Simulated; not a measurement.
# As2Ge2Nb2, PBE: a self-consistent calculation at fixed positions

Program: an electronic-structure code (development build), plane waves with its own PAW datasets. The cell is a known structure type with other elements put in, then strained and with its atoms displaced. It was generated, and needn't be a real material.

## Input

Lengths are in Å, energies in eV and positions fractional. Keys for the starting density, mixing and convergence are left out.

```yaml
crystal:
  lattice:
    - [3.584189, -0.039893, 0.008769]
    - [-0.039893, 3.588208, -8.0e-06]
    - [0.019844, -1.8e-05, 8.067326]
  atoms:
    - { symbol: As, position: [0.294714, 0.267404, 0.617526] }
    - { symbol: As, position: [0.76431, 0.733943, 0.413685] }
    - { symbol: Ge, position: [0.756232, 0.207034, 0.022115] }
    - { symbol: Ge, position: [0.25698, 0.784654, 0.032239] }
    - { symbol: Nb, position: [0.329435, 0.263127, 0.271858] }
    - { symbol: Nb, position: [0.749725, 0.716979, 0.753697] }
kpoints:
  mp_grid: { grid: [5, 5, 3], shift: [0.5, 0.0, 0.5] }
magnetization:
  spin_polarized: false
scf:
  occupations: { method: fermi_dirac, width: 0.0481 }
  lower_state_search: "off"
hamiltonian:
  pseudopotentials: { kind: paw }
  xc: pbe
basis:
  ecutwfc: 420
```

## Result

- Free energy: -27408.4812 eV per cell, -4568.0802 eV per atom (its zero depends on the PAW datasets)
- Energy extrapolated to zero smearing: -27408.4749 eV per cell
- Valence electrons: 84
- k-points at the start of the run: 38
- Spin: not polarised

Electrons near each atom are the smooth valence density's integral over a sphere (radii in Å: As 1.40, Ge 1.40, Nb 1.40). The spheres may overlap, only waves up to 11 Å⁻¹ are summed, and the values aren't ionic charges.

| Atom | Electrons |
|---|---|
| As 1 | 14.21 |
| As 2 | 14.19 |
| Ge 3 | 13.41 |
| Ge 4 | 13.40 |
| Nb 5 | 11.47 |
| Nb 6 | 11.28 |

Long-wave Fourier components of the smooth valence density, as its integral over the cell times exp(-iG·r), in electrons:

| h k l | d, Å | Re | Im |
|---|---|---|---|
| 0 0 1 | 8.067 | 2.12 | -2.15 |
| 0 0 2 | 4.034 | 10.2 | -5.97 |
| 0 1 0 | 3.587 | 0.43 | -0.04 |
| 1 0 0 | 3.583 | -6.09 | 1.37 |
| 1 0 1 | 3.281 | -0.41 | 0.74 |
| 0 1 1 | 3.278 | 5.24 | -2.03 |
| 0 1 -1 | 3.278 | 8.06 | 1.92 |
| 1 0 -1 | 3.269 | 3.96 | -1.44 |
| 0 0 3 | 2.689 | 23.7 | -11.1 |
| 1 0 2 | 2.686 | -14.1 | 5.60 |
| 0 1 2 | 2.681 | -9.64 | 1.66 |
| 0 1 -2 | 2.681 | 20.3 | 4.54 |
| 1 0 -2 | 2.672 | 19.9 | 0.36 |
| 1 -1 0 | 2.564 | 11.2 | -5.50 |

This state isn't known to be the ground state.
